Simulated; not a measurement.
# CuBr2Ca2O2, PBE with spin-orbit coupling: a self-consistent calculation at fixed positions

Program: an electronic-structure code (development build), plane waves with its own PAW datasets. The cell is a known structure type with other elements put in, then strained and with its atoms displaced. It was generated, and needn't be a real material.

## Input

Lengths are in Å, energies in eV and positions fractional. Keys for the starting density, mixing and convergence are left out.

```yaml
crystal:
  lattice:
    - [-0.004475, 3.840711, 0.054555]
    - [4.052048, -0.004475, -0.034697]
    - [2.091208, 1.812111, -7.395231]
  atoms:
    - { symbol: Cu, position: [0.493915, 0.539666, 0.009033], spin: 1, spin_axis: [0.26484, 0.2295, -0.93658] }
    - { symbol: Br, position: [0.286593, 0.324729, 0.385395] }
    - { symbol: Br, position: [0.69018, 0.686745, 0.622737] }
    - { symbol: Ca, position: [0.116737, 0.114397, 0.784724] }
    - { symbol: Ca, position: [0.903827, 0.884953, 0.220064] }
    - { symbol: O, position: [0.471803, 0.970156, 0.997028] }
    - { symbol: O, position: [0.00258, 0.473538, 0.021414] }
kpoints:
  mp_grid: { grid: [5, 5, 3], shift: [0.0, 0.5, 0.0] }
magnetization:
  noncollinear: true
  spin_orbit: true
scf:
  occupations: { method: fermi_dirac }
hamiltonian:
  pseudopotentials: { kind: paw_fr }
  xc: pbe
basis:
  ecutwfc: 420
```

## Result

- Free energy: -16968.3809 eV per cell, -2424.0544 eV per atom (its zero depends on the PAW datasets)
- Energy extrapolated to zero smearing: -16968.3673 eV per cell
- Valence electrons: 65
- k-points at the start of the run: 75
- Spin: spinor wavefunctions, with every site's spin moment under 0.01 μB

Electrons near each atom are the smooth valence density's integral over a sphere (radii in Å: Cu 1.40, Br 1.40, Ca 1.40, O 0.95). The spheres may overlap, only waves up to 11 Å⁻¹ are summed, and the values aren't ionic charges.

| Atom | Electrons |
|---|---|
| Cu 1 | 19.47 |
| Br 2 | 6.21 |
| Br 3 | 6.20 |
| Ca 4 | 8.47 |
| Ca 5 | 8.49 |
| O 6 | 5.71 |
| O 7 | 5.66 |

Long-wave Fourier components of the smooth valence density, as its integral over the cell times exp(-iG·r), in electrons:

| h k l | d, Å | Re | Im |
|---|---|---|---|
| 0 0 1 | 7.402 | 24.1 | -1.52 |
| 0 1 1 | 3.925 | -7.07 | 5.73 |
| 0 1 0 | 3.890 | -8.83 | 4.17 |
| 1 0 0 | 3.743 | -7.67 | -2.42 |
| 0 0 2 | 3.701 | 14.1 | -2.60 |
| 1 0 1 | 3.691 | -9.01 | -2.44 |
| 0 1 2 | 3.159 | -13.4 | 6.41 |
| 0 1 -1 | 3.105 | -14.2 | 2.05 |
| 1 0 -1 | 3.073 | -14.4 | -0.76 |
| 1 0 2 | 2.989 | -14.4 | -0.55 |
| 1 -1 0 | 2.789 | 20.3 | 4.64 |
| 1 1 1 | 2.784 | 20.7 | -6.17 |
| 1 -1 -1 | 2.639 | 3.56 | 4.30 |
| 1 1 0 | 2.613 | 4.01 | -5.17 |

This state isn't known to be the ground state.
